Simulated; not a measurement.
# Cs2Au2Cl6, PBEsol: a self-consistent calculation at fixed positions

Program: an electronic-structure code (development build), plane waves with its own PAW datasets. The cell is strained, with displaced atoms. It was generated, and needn't be a real material.

## Input

Lengths are in Å, energies in eV and positions fractional. Keys for the starting density, mixing and convergence are left out.

```yaml
crystal:
  lattice:
    - [-0.000486, 5.177211, 5.177761]
    - [5.177084, -0.000352, 5.177627]
    - [5.177144, 5.177137, -0.000412]
  atoms:
    - { symbol: Cs, position: [0.24047, 0.233698, 0.260726] }
    - { symbol: Cs, position: [0.747513, 0.767036, 0.750245] }
    - { symbol: Au, position: [0.013981, 0.019129, 0.977869] }
    - { symbol: Au, position: [0.498599, 0.500938, 0.494682] }
    - { symbol: Cl, position: [0.752922, 0.250058, 0.225905] }
    - { symbol: Cl, position: [0.237031, 0.774491, 0.741031] }
    - { symbol: Cl, position: [0.242523, 0.765635, 0.234174] }
    - { symbol: Cl, position: [0.758508, 0.218254, 0.778282] }
    - { symbol: Cl, position: [0.239348, 0.238864, 0.769501] }
    - { symbol: Cl, position: [0.749219, 0.763934, 0.227392] }
kpoints:
  mp_grid: { grid: [3, 3, 3], shift: [0.0, 0.0, 0.0] }
magnetization:
  spin_polarized: false
scf:
  occupations: { method: gaussian, width: 0.2872 }
  lower_state_search: "off"
hamiltonian:
  pseudopotentials: { kind: paw }
  xc: pbesol
basis:
  ecutwfc: 420
```

## Result

- Free energy: -43560.1025 eV per cell, -4356.0103 eV per atom (its zero depends on the PAW datasets)
- Energy extrapolated to zero smearing: -43560.0267 eV per cell
- Valence electrons: 98
- k-points at the start of the run: 14
- Spin: not polarised

Electrons near each atom are the smooth valence density's integral over a sphere (radii in Å: Cs 1.40, Au 1.40, Cl 1.28). The spheres may overlap, only waves up to 11 Å⁻¹ are summed, and the values aren't ionic charges.

| Atom | Electrons |
|---|---|
| Cs 1 | 6.68 |
| Cs 2 | 6.68 |
| Au 3 | 17.88 |
| Au 4 | 17.57 |
| Cl 5 | 6.17 |
| Cl 6 | 6.17 |
| Cl 7 | 6.17 |
| Cl 8 | 6.21 |
| Cl 9 | 6.25 |
| Cl 10 | 6.14 |

Long-wave Fourier components of the smooth valence density, as the integral over the cell of the density times exp(-iG·r), in electrons:

| h k l | d, Å | Re | Im |
|---|---|---|---|
| 1 0 0 | 5.979 | 1.71 | -1.52 |
| 0 0 1 | 5.979 | 3.11 | 1.71 |
| 0 1 0 | 5.979 | 4.78 | -1.82 |
| 1 1 1 | 5.978 | -0.25 | -1.66 |
| 1 1 0 | 5.178 | 30.6 | -3.92 |
| 0 1 1 | 5.177 | 30.9 | 1.02 |
| 1 0 1 | 5.177 | 30.9 | 3.92 |
| 1 0 -1 | 3.661 | 26.1 | -2.03 |
| 0 1 -1 | 3.661 | 26.3 | -5.88 |
| 1 -1 0 | 3.661 | 26.6 | 0.87 |
| 2 1 1 | 3.661 | 26.1 | -1.08 |
| 1 2 1 | 3.661 | 26.0 | -1.70 |
| 1 1 2 | 3.661 | 26.5 | 0.85 |
| 1 1 -1 | 3.122 | 0.31 | -3.57 |

This state isn't known to be the ground state.
